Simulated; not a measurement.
# Li2Cl8Cr3, PBE +U: a self-consistent calculation at fixed positions

Program: an electronic-structure code (development build), plane waves with its own PAW datasets. The cell is a known structure type with other elements put in, at an estimated volume. It was generated, and needn't be a real material.

## Input

Lengths are in Å, energies in eV and positions fractional. Keys for the starting density, mixing and convergence are left out.

```yaml
crystal:
  lattice:
    - [7.29233221, 0.0, 0.0]
    - [-3.64616611, 6.31534949, 0.0]
    - [-3.64616611, 2.10511616, 6.38672482]
  atoms:
    - { symbol: Li, position: [0.157, 0.843, 0.471] }
    - { symbol: Li, position: [0.843, 0.157, 0.529] }
    - { symbol: Cl, position: [0.9039, 0.0961, 0.2156] }
    - { symbol: Cl, position: [0.9039, 0.5922, 0.2156] }
    - { symbol: Cl, position: [0.4078, 0.0961, 0.2156] }
    - { symbol: Cl, position: [0.0961, 0.9039, 0.7844] }
    - { symbol: Cl, position: [0.5922, 0.9039, 0.7844] }
    - { symbol: Cl, position: [0.0961, 0.4078, 0.7844] }
    - { symbol: Cr, position: [0.5, 0.0, 0.0], spin: 3.0 }
    - { symbol: Cr, position: [0.0, 0.5, 0.0], spin: -3.0 }
    - { symbol: Cr, position: [0.5, 0.5, 0.0], spin: -3.0 }
    - { symbol: Cl, position: [0.4072, 0.5928, 0.2216] }
    - { symbol: Cl, position: [0.5928, 0.4072, 0.7784] }
kpoints:
  mp_grid: { grid: [3, 3, 3], shift: [0.0, 0.0, 0.0] }
magnetization:
  spin_polarized: true
scf:
  occupations: { method: fermi_dirac }
hamiltonian:
  pseudopotentials: { kind: paw }
  xc: pbe
  hubbard:
    projectors: all-electron-ortho-atomic
    sites: [{ species: Cr, l: d, u_eff: 4.96 }]
basis:
  ecutwfc: 420
```

## Result

- Free energy: -19188.7779 eV per cell, -1476.0598 eV per atom (its zero depends on the PAW datasets)
- Energy extrapolated to zero smearing: -19188.7778 eV per cell
- Valence electrons: 104
- k-points at the start of the run: 14 (the crystal's symmetry wasn't imposed)
- Spin: collinear
- Total spin moment of the cell: about -4.0 μB

Electrons near each atom are the smooth valence density's integral over a sphere (radii in Å: Li 1.40, Cl 1.28, Cr 1.40). The spheres may overlap, only waves up to 11 Å⁻¹ are summed, and the values aren't ionic charges. The spin moments are the program's own, from other spheres that don't overlap.

| Atom | Electrons | Spin moment, μB |
|---|---|---|
| Li 1 | 2.34 | 0.00 |
| Li 2 | 2.34 | 0.00 |
| Cl 3 | 6.27 | -0.03 |
| Cl 4 | 6.27 | 0.02 |
| Cl 5 | 6.27 | 0.03 |
| Cl 6 | 6.27 | -0.03 |
| Cl 7 | 6.27 | 0.03 |
| Cl 8 | 6.27 | 0.02 |
| Cr 9 | 12.90 | 3.52 |
| Cr 10 | 12.90 | -3.53 |
| Cr 11 | 12.90 | -3.53 |
| Cl 12 | 6.29 | -0.01 |
| Cl 13 | 6.29 | -0.01 |

Long-wave Fourier components of the smooth valence density, as its integral over the cell times exp(-iG·r), in electrons:

| h k l | d, Å | Re | Im |
|---|---|---|---|
| 0 0 1 | 6.387 | 42.5 | 0.00 |
| 0 1 0 | 5.998 | -9.93 | 0.00 |
| 1 -1 -1 | 5.998 | -9.93 | 0.00 |
| 1 0 0 | 5.998 | -9.93 | 0.00 |
| 0 1 1 | 5.273 | -13.7 | 0.00 |
| 1 -1 0 | 5.273 | -13.7 | 0.00 |
| 1 0 -1 | 5.273 | -13.7 | 0.00 |
| 0 1 -1 | 3.817 | -12.7 | 0.00 |
| 1 -1 -2 | 3.817 | -12.7 | 0.00 |
| 1 0 1 | 3.817 | -12.7 | 0.00 |
| 1 -2 -1 | 3.646 | -6.34 | 0.00 |
| 1 1 0 | 3.646 | -6.34 | 0.00 |
| 2 -1 -1 | 3.646 | -6.34 | 0.00 |
| 0 1 2 | 3.276 | -8.97 | 0.00 |

This state isn't known to be the ground state.
